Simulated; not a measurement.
# ZnEu, a composed functional: a self-consistent calculation at fixed positions

Program: an electronic-structure code (development build), plane waves with its own PAW datasets. The cell is a known structure type with other elements put in, at an estimated volume. It was generated, and needn't be a real material.

## Input

Lengths are in Å, energies in eV and positions fractional. Keys for the starting density, mixing and convergence are left out.

```yaml
crystal:
  lattice:
    - [0.0, 2.830504, 2.830504]
    - [2.830504, 0.0, 2.830504]
    - [2.830504, 2.830504, 0.0]
  atoms:
    - { symbol: Zn, position: [0.5, 0.5, 0.5] }
    - { symbol: Eu, position: [0.0, 0.0, 0.0] }
kpoints:
  mp_grid: { grid: [6, 6, 6], shift: [0.0, 0.0, 0.0] }
magnetization:
  spin_polarized: false
scf:
  occupations: { method: fermi_dirac }
  lower_state_search: "off"
hamiltonian:
  pseudopotentials: { kind: paw }
  xc: { exchange: b88, correlation: pbe }
basis:
  ecutwfc: 420
```

## Result

- Free energy: -12116.3774 eV per cell, -6058.1887 eV per atom (its zero depends on the PAW datasets)
- Energy extrapolated to zero smearing: -12115.9457 eV per cell
- Valence electrons: 29
- k-points at the start of the run: 16
- Spin: not polarised

Electrons near each atom are the smooth valence density's integral over a sphere (radii in Å: Zn 1.40, Eu 1.40). The spheres may overlap, only waves up to 11 Å⁻¹ are summed, and the values aren't ionic charges.

| Atom | Electrons |
|---|---|
| Zn 1 | 11.35 |
| Eu 2 | 14.86 |

Long-wave Fourier components of the smooth valence density, as its integral over the cell times exp(-iG·r), in electrons:

| h k l | d, Å | Re | Im |
|---|---|---|---|
| 0 0 1 | 3.268 | 1.51 | 0.00 |
| 0 1 0 | 3.268 | 1.51 | 0.00 |
| 1 0 0 | 3.268 | 1.51 | 0.00 |
| 1 1 1 | 3.268 | 1.51 | 0.00 |
| 0 1 1 | 2.830 | 17.2 | 0.00 |
| 1 0 1 | 2.830 | 17.2 | 0.00 |
| 1 1 0 | 2.830 | 17.2 | 0.00 |
| 1 2 1 | 2.002 | 12.3 | 0.00 |
| 2 1 1 | 2.002 | 12.3 | 0.00 |
| 0 1 -1 | 2.002 | 12.3 | 0.00 |
| 1 0 -1 | 2.002 | 12.3 | 0.00 |
| 1 1 2 | 2.002 | 12.3 | 0.00 |
| 1 -1 0 | 2.002 | 12.3 | 0.00 |
| 0 1 2 | 1.707 | -1.08 | 0.00 |

This state isn't known to be the ground state.
